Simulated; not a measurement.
# PuO2, r2SCAN +U with spin-orbit coupling: a self-consistent calculation at fixed positions

Program: an electronic-structure code (development build), plane waves with its own PAW datasets. The cell is a known structure type with other elements put in, at an estimated volume, with no exact symmetry. It was generated, and needn't be a real material.

## Input

Lengths are in Å, energies in eV and positions fractional. Keys for the starting density, mixing and convergence are left out.

```yaml
crystal:
  lattice:
    - [0.0, 2.70183891, 2.70183891]
    - [2.70183891, 0.0, 2.70183891]
    - [2.70183891, 2.70183891, 0.0]
  atoms:
    - { symbol: Pu, position: [0.981477661, 0.006597279, 0.020524508] }
    - { symbol: O, position: [0.254642357, 0.253176865, 0.253524573] }
    - { symbol: O, position: [0.745367807, 0.757843364, 0.754234909] }
kpoints:
  mp_grid: { grid: [6, 6, 6], shift: [0.0, 0.0, 0.0] }
magnetization:
  noncollinear: true
  spin_orbit: true
scf:
  occupations: { method: fermi_dirac, width: 0.0945 }
hamiltonian:
  pseudopotentials: { kind: paw_fr }
  xc: r2scan
  hubbard:
    projectors: all-electron-ortho-atomic
    sites: [{ species: Pu, l: f, u_eff: 3.94 }]
basis:
  ecutwfc: 500
```

## Result

- Free energy: -16189.5734 eV per cell, -5396.5245 eV per atom (its zero depends on the PAW datasets)
- Energy extrapolated to zero smearing: -16189.5734 eV per cell
- Valence electrons: 28
- k-points at the start of the run: 112
- Spin: spinor wavefunctions, with every site's spin moment under 0.01 μB

Electrons near each atom are the smooth valence density's integral over a sphere (radii in Å: Pu 1.40, O 0.95). The spheres may overlap, only waves up to 11 Å⁻¹ are summed, and the values aren't ionic charges.

| Atom | Electrons |
|---|---|
| Pu 1 | 13.11 |
| O 2 | 5.79 |
| O 3 | 5.79 |

Eigenvalues of the Hubbard occupation matrices (spin and orbital together):

- Pu 1 5f: 0.04 0.04 0.05 0.05 0.05 0.05 0.05 0.05 0.17 0.17 0.99 0.99 0.99 0.99

Long-wave Fourier components of the smooth valence density, as the integral over the cell of the density times exp(-iG·r), in electrons:

| h k l | d, Å | Re | Im |
|---|---|---|---|
| 0 0 1 | 3.120 | 7.64 | -0.98 |
| 0 1 0 | 3.120 | 7.82 | -0.32 |
| 1 0 0 | 3.120 | 7.37 | 0.88 |
| 1 1 1 | 3.120 | 7.79 | -0.42 |
| 0 1 1 | 2.702 | -2.29 | -0.57 |
| 1 0 1 | 2.702 | -2.20 | 0.13 |
| 1 1 0 | 2.702 | -2.23 | 0.77 |
| 0 1 -1 | 1.911 | 8.70 | 0.20 |
| 1 0 -1 | 1.911 | 8.64 | 0.86 |
| 1 1 2 | 1.911 | 8.66 | -1.02 |
| 1 2 1 | 1.911 | 8.66 | -0.82 |
| 1 -1 0 | 1.911 | 8.67 | 0.67 |
| 2 1 1 | 1.911 | 8.72 | -0.15 |
| 0 1 2 | 1.629 | 1.53 | -0.48 |

A later search on this cell and these settings reached a state 898 meV per atom lower, so the state above isn't the ground state. An open f shell has many self-consistent states, and a run often ends in a higher one.
